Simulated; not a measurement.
# NiF6Pt, r2SCAN +U: a self-consistent calculation at fixed positions

Program: an electronic-structure code (development build), plane waves with its own PAW datasets. The cell is a slab in vacuum. It was generated, and needn't be a real material.

## Input

Lengths are in Å, energies in eV and positions fractional. Keys for the starting density, mixing and convergence are left out.

```yaml
crystal:
  lattice:
    - [5.325383, 0.0, 0.0]
    - [-0.127592, 5.211551, 0.0]
    - [0.0, 0.0, 15.279559]
  atoms:
    - { symbol: Ni, position: [0.630294, 0.342064, 0.070488] }
    - { symbol: F, position: [0.849602, 0.002268, 0.043572] }
    - { symbol: F, position: [0.11361, 0.965171, 0.195838] }
    - { symbol: F, position: [0.955385, 0.538409, 0.106439] }
    - { symbol: F, position: [0.44474, 0.630776, 0.101029] }
    - { symbol: F, position: [0.626946, 0.197103, 0.199686] }
    - { symbol: F, position: [0.333603, 0.129401, 0.040688] }
    - { symbol: Pt, position: [0.139565, 0.832288, 0.068911] }
kpoints:
  mp_grid: { grid: [4, 4, 1], shift: [0.5, 0.5, 0.0] }
magnetization:
  spin_polarized: true
scf:
  occupations: { method: fermi_dirac, width: 0.0244 }
hamiltonian:
  pseudopotentials: { kind: paw }
  xc: r2scan
  hubbard:
    projectors: all-electron-ortho-atomic
    sites: [{ species: Ni, l: d, u_eff: 2.18 }]
basis:
  ecutwfc: 500
```

## Result

- Free energy: -23232.2602 eV per cell, -2904.0325 eV per atom (its zero depends on the PAW datasets)
- Energy extrapolated to zero smearing: -23232.2472 eV per cell
- Valence electrons: 78
- k-points at the start of the run: 8
- Spin: collinear
- Total spin moment of the cell: about 3.0 μB

Electrons near each atom are the smooth valence density's integral over a sphere (radii in Å: Ni 1.38, F 0.96, Pt 1.40). The spheres may overlap, only waves up to 11 Å⁻¹ are summed, and the values aren't ionic charges. The spin moments are the program's own, from other spheres that don't overlap.

| Atom | Electrons | Spin moment, μB |
|---|---|---|
| Ni 1 | 17.24 | 1.68 |
| F 2 | 6.79 | 0.02 |
| F 3 | 6.53 | 0.23 |
| F 4 | 6.77 | 0.02 |
| F 5 | 6.75 | 0.03 |
| F 6 | 6.49 | 0.49 |
| F 7 | 6.80 | 0.03 |
| Pt 8 | 17.47 | 0.18 |

Eigenvalues of the Hubbard occupation matrices (spin up; spin down):

- Ni 1 3d: 0.99 0.99 1.00 1.00 1.00; 0.10 0.12 0.99 1.00 1.00

Long-wave Fourier components of the smooth valence density, as its integral over the cell times exp(-iG·r), in electrons:

| h k l | d, Å | Re | Im |
|---|---|---|---|
| 0 0 1 | 15.280 | 60.6 | -40.4 |
| 0 0 2 | 7.640 | 25.5 | -53.6 |
| 1 0 0 | 5.324 | -0.42 | -0.09 |
| 0 1 0 | 5.212 | 7.35 | -3.79 |
| 0 0 3 | 5.093 | 1.11 | -43.3 |
| 1 0 1 | 5.027 | -0.08 | -0.43 |
| 1 0 -1 | 5.027 | -1.13 | -0.47 |
| 0 1 1 | 4.933 | 1.27 | -5.13 |
| 0 1 -1 | 4.933 | 5.89 | 1.99 |
| 1 0 2 | 4.368 | -0.63 | -0.42 |
| 1 0 -2 | 4.368 | -1.36 | -1.35 |
| 0 1 2 | 4.305 | -0.72 | 1.91 |
| 0 1 -2 | 4.305 | -0.81 | 0.00 |
| 0 0 4 | 3.820 | -6.26 | -31.9 |

A later search on this cell and these settings reached a state 6.4 meV per atom lower, so the state above isn't the ground state.
